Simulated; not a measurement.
# O2, r2SCAN: a self-consistent calculation at fixed positions

Program: an electronic-structure code (development build), plane waves with its own PAW datasets. The system is an isolated atom, molecule or cluster in a periodic box.

## Input

Lengths are in Å, energies in eV and positions fractional. Keys for the starting density, mixing and convergence are left out.

```yaml
crystal:
  lattice:
    - [8.975705, 0.0, 0.0]
    - [0.0, 10.755247, 0.0]
    - [0.0, 0.0, 9.442051]
  atoms:
    - { symbol: O, position: [0.488882, 0.445307, 0.747489] }
    - { symbol: O, position: [0.46899, 0.322476, 0.720258] }
kpoints:
  mp_grid: { grid: [1, 1, 1], shift: [0.0, 0.0, 0.0] }
magnetization:
  spin_polarized: false
scf:
  occupations: { method: methfessel_paxton, width: 0.0114 }
  lower_state_search: "off"
hamiltonian:
  pseudopotentials: { kind: paw }
  xc: r2scan
basis:
  ecutwfc: 500
```

## Result

- Free energy: -1129.6691 eV per cell, -564.8345 eV per atom (its zero depends on the PAW datasets)
- Energy extrapolated to zero smearing: -1129.6674 eV per cell
- Valence electrons: 12
- k-points at the start of the run: 1
- Spin: not polarised

Electrons near each atom are the smooth valence density's integral over a sphere (radii in Å: O 0.95). The spheres may overlap, only waves up to 11 Å⁻¹ are summed, and the values aren't ionic charges.

| Atom | Electrons |
|---|---|
| O 1 | 5.51 |
| O 2 | 5.51 |

Long-wave Fourier components of the smooth valence density, as its integral over the cell times exp(-iG·r), in electrons:

| h k l | d, Å | Re | Im |
|---|---|---|---|
| 0 1 0 | 10.755 | -8.04 | -7.19 |
| 0 0 1 | 9.442 | -1.16 | 11.4 |
| 1 0 0 | 8.976 | -11.4 | -1.51 |
| 0 1 1 | 7.096 | 7.37 | -6.73 |
| 0 1 -1 | 7.096 | -6.29 | 8.66 |
| 1 1 0 | 6.891 | 6.55 | 7.64 |
| 1 -1 0 | 6.891 | 8.75 | -5.95 |
| 1 0 1 | 6.505 | 2.53 | -10.6 |
| 1 0 -1 | 6.505 | -0.34 | 11.1 |
| 1 1 1 | 5.566 | -7.60 | 5.28 |
| 1 1 -1 | 5.566 | 6.93 | -7.28 |
| 1 -1 1 | 5.566 | 4.97 | 9.19 |
| 1 -1 -1 | 5.566 | -6.34 | -7.55 |
| 0 2 0 | 5.378 | 0.85 | 7.58 |

This state isn't known to be the ground state.
